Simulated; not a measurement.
# Cl8Na4Mn2, a composed functional: a self-consistent calculation at fixed positions

Program: an electronic-structure code (development build), plane waves with its own PAW datasets. The cell is strained, with displaced atoms. It was generated, and needn't be a real material.

## Input

Lengths are in Å, energies in eV and positions fractional. Keys for the starting density, mixing and convergence are left out.

```yaml
crystal:
  lattice:
    - [6.805902, -0.051485, 0.0388]
    - [-0.088111, 11.466178, 0.143705]
    - [0.021612, 0.046771, 3.749047]
  atoms:
    - { symbol: Cl, position: [0.122894, 0.195199, 0.0066] }
    - { symbol: Cl, position: [0.879431, 0.805266, 0.001956] }
    - { symbol: Cl, position: [0.622234, 0.305478, 0.996507] }
    - { symbol: Cl, position: [0.383614, 0.696346, 0.990574] }
    - { symbol: Na, position: [0.422449, 0.180777, 0.490879] }
    - { symbol: Na, position: [0.578304, 0.819188, 0.507555] }
    - { symbol: Na, position: [0.920212, 0.318631, 0.497809] }
    - { symbol: Na, position: [0.0807, 0.68131, 0.493912] }
    - { symbol: Mn, position: [0.010643, 0.997126, 0.99199] }
    - { symbol: Mn, position: [0.499079, 0.498447, 0.003984] }
    - { symbol: Cl, position: [0.237246, 0.956317, 0.489924] }
    - { symbol: Cl, position: [0.753367, 0.046255, 0.505563] }
    - { symbol: Cl, position: [0.742757, 0.551342, 0.498973] }
    - { symbol: Cl, position: [0.252867, 0.456248, 0.492613] }
kpoints:
  mp_grid: { grid: [3, 2, 5], shift: [0.0, 0.0, 0.5] }
magnetization:
  spin_polarized: false
scf:
  occupations: { method: fermi_dirac, width: 0.0659 }
  lower_state_search: "off"
hamiltonian:
  pseudopotentials: { kind: paw }
  xc:
    exchange: { pbe: { weight: 1.0, kappa: 0.64, mu: 0.1763 } }
    correlation: lyp
basis:
  ecutwfc: 420
```

## Result

- Free energy: -22268.2265 eV per cell, -1590.5876 eV per atom (its zero depends on the PAW datasets)
- Energy extrapolated to zero smearing: -22268.0734 eV per cell
- Valence electrons: 122
- k-points at the start of the run: 16
- Spin: not polarised

Electrons near each atom are the smooth valence density's integral over a sphere (radii in Å: Cl 1.28, Na 1.40, Mn 1.40). The spheres may overlap, only waves up to 11 Å⁻¹ are summed, and the values aren't ionic charges.

| Atom | Electrons |
|---|---|
| Cl 1 | 6.26 |
| Cl 2 | 6.27 |
| Cl 3 | 6.27 |
| Cl 4 | 6.26 |
| Na 5 | 8.31 |
| Na 6 | 8.32 |
| Na 7 | 8.30 |
| Na 8 | 8.31 |
| Mn 9 | 14.22 |
| Mn 10 | 14.17 |
| Cl 11 | 6.22 |
| Cl 12 | 6.19 |
| Cl 13 | 6.20 |
| Cl 14 | 6.20 |

Long-wave Fourier components of the smooth valence density, as its integral over the cell times exp(-iG·r), in electrons:

| h k l | d, Å | Re | Im |
|---|---|---|---|
| 0 1 0 | 11.463 | 0.16 | 0.34 |
| 1 0 0 | 6.805 | -0.04 | -0.86 |
| 1 -1 0 | 5.892 | 21.7 | -1.09 |
| 1 1 0 | 5.812 | 21.4 | -0.49 |
| 0 2 0 | 5.731 | 7.12 | 0.22 |
| 1 -2 0 | 4.417 | 8.95 | -1.77 |
| 1 2 0 | 4.351 | -8.43 | -0.67 |
| 0 3 0 | 3.821 | 0.26 | 0.44 |
| 0 0 1 | 3.748 | -5.58 | -0.40 |
| 0 1 1 | 3.589 | -0.79 | 0.88 |
| 0 1 -1 | 3.536 | 0.68 | -0.91 |
| 2 0 0 | 3.402 | 21.7 | -2.20 |
| 1 -3 0 | 3.354 | 35.9 | -1.42 |
| 1 3 0 | 3.310 | 35.2 | 0.90 |

This state isn't known to be the ground state.
